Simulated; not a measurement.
# ZnCl2, LDA: a self-consistent calculation at fixed positions

Program: an electronic-structure code (development build), plane waves with its own PAW datasets. The cell is a known structure type with other elements put in, then strained and with its atoms displaced. It was generated, and needn't be a real material.

## Input

Lengths are in Å, energies in eV and positions fractional. Keys for the starting density, mixing and convergence are left out.

```yaml
crystal:
  lattice:
    - [3.822667, 0.012862, 0.04958]
    - [-1.900195, 3.345776, -0.07482]
    - [0.07154, -2.32681, 5.965444]
  atoms:
    - { symbol: Zn, position: [0.925985, 0.065553, 0.01287] }
    - { symbol: Cl, position: [0.254567, 0.466448, 0.715376] }
    - { symbol: Cl, position: [0.770449, 0.532573, 0.241846] }
kpoints:
  mp_grid: { grid: [6, 6, 3], shift: [0.5, 0.5, 0.0] }
magnetization:
  spin_polarized: false
scf:
  occupations: { method: fermi_dirac }
  lower_state_search: "off"
hamiltonian:
  pseudopotentials: { kind: paw }
  xc: lda
basis:
  ecutwfc: 420
```

## Result

- Free energy: -5336.5377 eV per cell, -1778.8459 eV per atom (its zero depends on the PAW datasets)
- Energy extrapolated to zero smearing: -5336.5377 eV per cell
- Valence electrons: 26
- k-points at the start of the run: 54
- Spin: not polarised

Electrons near each atom are the smooth valence density's integral over a sphere (radii in Å: Zn 1.40, Cl 1.28). The spheres may overlap, only waves up to 11 Å⁻¹ are summed, and the values aren't ionic charges.

| Atom | Electrons |
|---|---|
| Zn 1 | 10.91 |
| Cl 2 | 6.06 |
| Cl 3 | 6.13 |

Long-wave Fourier components of the smooth valence density, as its integral over the cell times exp(-iG·r), in electrons:

| h k l | d, Å | Re | Im |
|---|---|---|---|
| 0 0 1 | 5.928 | 9.56 | -0.89 |
| 0 1 -1 | 3.312 | 7.28 | -2.71 |
| 1 0 0 | 3.278 | 8.13 | 3.86 |
| 1 -1 0 | 3.232 | 6.64 | 6.54 |
| 1 -1 1 | 3.141 | -1.40 | 5.78 |
| 1 0 -1 | 3.111 | 0.13 | 6.01 |
| 0 1 0 | 3.105 | 0.61 | -3.46 |
| 0 0 2 | 2.964 | 1.70 | -3.16 |
| 0 1 -2 | 2.716 | 13.4 | -3.50 |
| 1 0 1 | 2.676 | 13.0 | 3.27 |
| 1 -1 -1 | 2.608 | 9.63 | 5.21 |
| 1 -1 2 | 2.470 | 5.58 | 4.94 |
| 1 0 -2 | 2.422 | 6.35 | 4.21 |
| 0 1 1 | 2.403 | 7.65 | -3.31 |

This state isn't known to be the ground state.
